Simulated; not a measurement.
# O3Sn2K2, a composed functional: a self-consistent calculation at fixed positions

Program: an electronic-structure code (development build), plane waves with its own PAW datasets. The cell matches entry 1527186 of the Crystallography Open Database, at 1.042 times its volume per atom.

## Input

Lengths are in Å, energies in eV and positions fractional. Keys for the starting density, mixing and convergence are left out.

```yaml
crystal:
  lattice:
    - [3.041658, 1.756103, 4.841179]
    - [-3.041658, 1.756103, 4.841179]
    - [0.0, -3.512206, 4.841179]
  atoms:
    - { symbol: O, position: [0.0, 0.0, 0.5] }
    - { symbol: O, position: [0.5, 0.0, 0.0] }
    - { symbol: O, position: [0.0, 0.5, 0.0] }
    - { symbol: Sn, position: [0.24013, 0.24013, 0.24013] }
    - { symbol: Sn, position: [0.75987, 0.75987, 0.75987] }
    - { symbol: K, position: [0.0, 0.0, 0.0] }
    - { symbol: K, position: [0.5, 0.5, 0.5] }
kpoints:
  mp_grid: { grid: [4, 4, 4], shift: [0.0, 0.0, 0.0] }
magnetization:
  spin_polarized: false
scf:
  occupations: { method: fermi_dirac }
  lower_state_search: "off"
hamiltonian:
  pseudopotentials: { kind: paw }
  xc: { exchange: { slater: 0.29, b88: 0.71 }, correlation: lda }
basis:
  ecutwfc: 420
```

## Result

- Free energy: -16874.7628 eV per cell, -2410.6804 eV per atom (its zero depends on the PAW datasets)
- Energy extrapolated to zero smearing: -16874.7627 eV per cell
- Valence electrons: 64
- k-points at the start of the run: 13
- Spin: not polarised

Electrons near each atom are the smooth valence density's integral over a sphere (radii in Å: O 0.95, Sn 1.40, K 1.40). The spheres may overlap, only waves up to 11 Å⁻¹ are summed, and the values aren't ionic charges.

| Atom | Electrons |
|---|---|
| O 1 | 5.69 |
| O 2 | 5.69 |
| O 3 | 5.69 |
| Sn 4 | 12.47 |
| Sn 5 | 12.47 |
| K 6 | 7.84 |
| K 7 | 7.84 |

Long-wave Fourier components of the smooth valence density, as its integral over the cell times exp(-iG·r), in electrons:

| h k l | d, Å | Re | Im |
|---|---|---|---|
| 1 0 0 | 4.952 | 6.87 | 0.00 |
| 0 0 1 | 4.952 | 6.87 | 0.00 |
| 0 1 0 | 4.952 | 6.87 | 0.00 |
| 1 1 1 | 4.841 | -20.5 | 0.00 |
| 0 1 1 | 4.264 | -12.9 | 0.00 |
| 1 0 1 | 4.264 | -12.9 | 0.00 |
| 1 1 0 | 4.264 | -12.9 | 0.00 |
| 1 -1 0 | 3.042 | 22.1 | 0.00 |
| 0 1 -1 | 3.042 | 22.1 | 0.00 |
| 1 0 -1 | 3.042 | 22.1 | 0.00 |
| 1 1 2 | 2.990 | 21.2 | 0.00 |
| 1 2 1 | 2.990 | 21.2 | 0.00 |
| 2 1 1 | 2.990 | 21.2 | 0.00 |
| 1 -1 1 | 2.592 | -11.5 | 0.00 |

This state isn't known to be the ground state.
